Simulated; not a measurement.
# Cr4As4, a composed functional: a self-consistent calculation at fixed positions

Program: an electronic-structure code (development build), plane waves with its own PAW datasets. The cell is strained, with displaced atoms. It was generated, and needn't be a real material.

## Input

Lengths are in Å, energies in eV and positions fractional. Keys for the starting density, mixing and convergence are left out.

```yaml
crystal:
  lattice:
    - [6.219053, -0.017232, -0.083104]
    - [-0.0159, 5.776469, -0.040995]
    - [-0.04656, -0.024893, 3.39965]
  atoms:
    - { symbol: Cr, position: [0.169559, 0.000396, 0.253781] }
    - { symbol: Cr, position: [0.831558, 0.978206, 0.836155] }
    - { symbol: Cr, position: [0.700496, 0.471657, 0.813414] }
    - { symbol: Cr, position: [0.312433, 0.512971, 0.257043] }
    - { symbol: As, position: [0.568674, 0.184126, 0.234366] }
    - { symbol: As, position: [0.430723, 0.814471, 0.704096] }
    - { symbol: As, position: [0.071171, 0.30204, 0.679839] }
    - { symbol: As, position: [0.910413, 0.726422, 0.217011] }
kpoints:
  mp_grid: { grid: [2, 2, 4], shift: [0, 0, 0] }
magnetization:
  spin_polarized: false
scf:
  occupations: { method: fermi_dirac }
hamiltonian:
  pseudopotentials: { kind: paw }
  xc:
    exchange: pbe
    correlation: pbe
    exx: { coeff: 0.124, omega: 0.149 }
basis:
  ecutwfc: 420
```

## Result

The hybrid ran on the mesh above. Its free energy and density were then corrected to a 3×3×5 mesh, by adding the change that a PBE run showed between the two meshes.

- Free energy: -32931.7027 eV per cell, -4116.4628 eV per atom (its zero depends on the PAW datasets)
- Valence electrons: 116
- k-points at the start of the run: 12
- Spin: not polarised

Electrons near each atom are the smooth valence density's integral over a sphere (radii in Å: Cr 1.40, As 1.40). The spheres may overlap, only waves up to 11 Å⁻¹ are summed, and the values aren't ionic charges.

| Atom | Electrons |
|---|---|
| Cr 1 | 13.75 |
| Cr 2 | 14.04 |
| Cr 3 | 13.50 |
| Cr 4 | 13.43 |
| As 5 | 14.29 |
| As 6 | 14.25 |
| As 7 | 14.35 |
| As 8 | 14.82 |

Long-wave Fourier components of the smooth valence density, as the integral over the cell of the density times exp(-iG·r), in electrons:

| h k l | d, Å | Re | Im |
|---|---|---|---|
| 1 0 0 | 6.217 | 2.73 | 1.63 |
| 0 1 0 | 5.776 | 4.45 | 1.08 |
| 1 -1 0 | 4.244 | 5.64 | -0.35 |
| 1 1 0 | 4.219 | 4.39 | 1.22 |
| 0 0 1 | 3.398 | 4.15 | -3.44 |
| 2 0 0 | 3.109 | -0.49 | 2.61 |
| 1 0 -1 | 3.017 | 15.6 | 12.5 |
| 1 0 1 | 2.949 | -13.6 | 13.4 |
| 0 1 -1 | 2.948 | 0.26 | 4.84 |
| 0 1 1 | 2.911 | 3.26 | 0.28 |
| 0 2 0 | 2.888 | 4.87 | 7.20 |
| 2 -1 0 | 2.744 | 37.4 | 1.38 |
| 2 1 0 | 2.731 | -24.5 | -1.53 |
| 1 1 -1 | 2.685 | -26.8 | 10.4 |

This state isn't known to be the ground state. Spin polarisation was switched off, and a magnetic state may lie much lower.
